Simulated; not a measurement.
# Ag6Sb2, PBE: a self-consistent calculation at fixed positions

Program: an electronic-structure code (development build), plane waves with its own PAW datasets. The cell is disordered. It was generated, and needn't be a real material.

## Input

Lengths are in Å, energies in eV and positions fractional. Keys for the starting density, mixing and convergence are left out.

```yaml
crystal:
  lattice:
    - [5.814133, -0.311468, 0.330621]
    - [1.351799, 4.904319, -1.760954]
    - [0.783948, 0.050349, 5.995036]
  atoms:
    - { symbol: Ag, position: [0.112425, 0.106208, 0.978363] }
    - { symbol: Ag, position: [0.016657, 0.855184, 0.323521] }
    - { symbol: Ag, position: [0.731347, 0.29168, 0.718038] }
    - { symbol: Ag, position: [0.47136, 0.910878, 0.580781] }
    - { symbol: Sb, position: [0.723691, 0.514483, 0.190489] }
    - { symbol: Sb, position: [0.240313, 0.462782, 0.744108] }
    - { symbol: Ag, position: [0.431218, 0.182782, 0.258953] }
    - { symbol: Ag, position: [0.785213, 0.81279, 0.860934] }
kpoints:
  mp_grid: { grid: [3, 4, 3], shift: [0.5, 0.0, 0.0] }
magnetization:
  spin_polarized: false
scf:
  occupations: { method: fermi_dirac }
  lower_state_search: "off"
hamiltonian:
  pseudopotentials: { kind: paw }
  xc: pbe
basis:
  ecutwfc: 420
```

## Result

- Free energy: -58510.1843 eV per cell, -7313.7730 eV per atom (its zero depends on the PAW datasets)
- Energy extrapolated to zero smearing: -58510.1429 eV per cell
- Valence electrons: 144
- k-points at the start of the run: 19
- Spin: not polarised

Electrons near each atom are the smooth valence density's integral over a sphere (radii in Å: Ag 1.40, Sb 1.40). The spheres may overlap, only waves up to 11 Å⁻¹ are summed, and the values aren't ionic charges.

| Atom | Electrons |
|---|---|
| Ag 1 | 18.17 |
| Ag 2 | 17.94 |
| Ag 3 | 18.09 |
| Ag 4 | 18.16 |
| Sb 5 | 13.16 |
| Sb 6 | 13.06 |
| Ag 7 | 18.07 |
| Ag 8 | 18.09 |

Long-wave Fourier components of the smooth valence density, as its integral over the cell times exp(-iG·r), in electrons:

| h k l | d, Å | Re | Im |
|---|---|---|---|
| 0 0 1 | 5.611 | 5.09 | 8.76 |
| 1 0 0 | 5.549 | -1.86 | 10.1 |
| 0 1 0 | 4.997 | 21.3 | -5.79 |
| 1 0 1 | 4.560 | 10.8 | 2.43 |
| 0 1 -1 | 4.549 | -4.60 | -2.01 |
| 1 1 0 | 4.284 | -9.04 | 1.96 |
| 1 1 -1 | 3.560 | -3.25 | -7.25 |
| 1 0 -1 | 3.527 | 28.4 | 6.28 |
| 1 -1 1 | 3.478 | -8.34 | -14.2 |
| 1 -1 0 | 3.323 | 13.1 | -23.0 |
| 1 1 1 | 3.269 | 0.11 | -9.84 |
| 0 1 1 | 3.239 | -1.48 | -13.2 |
| 0 1 -2 | 2.885 | 36.1 | -0.88 |
| 0 0 2 | 2.805 | -28.8 | 4.84 |

This state isn't known to be the ground state.
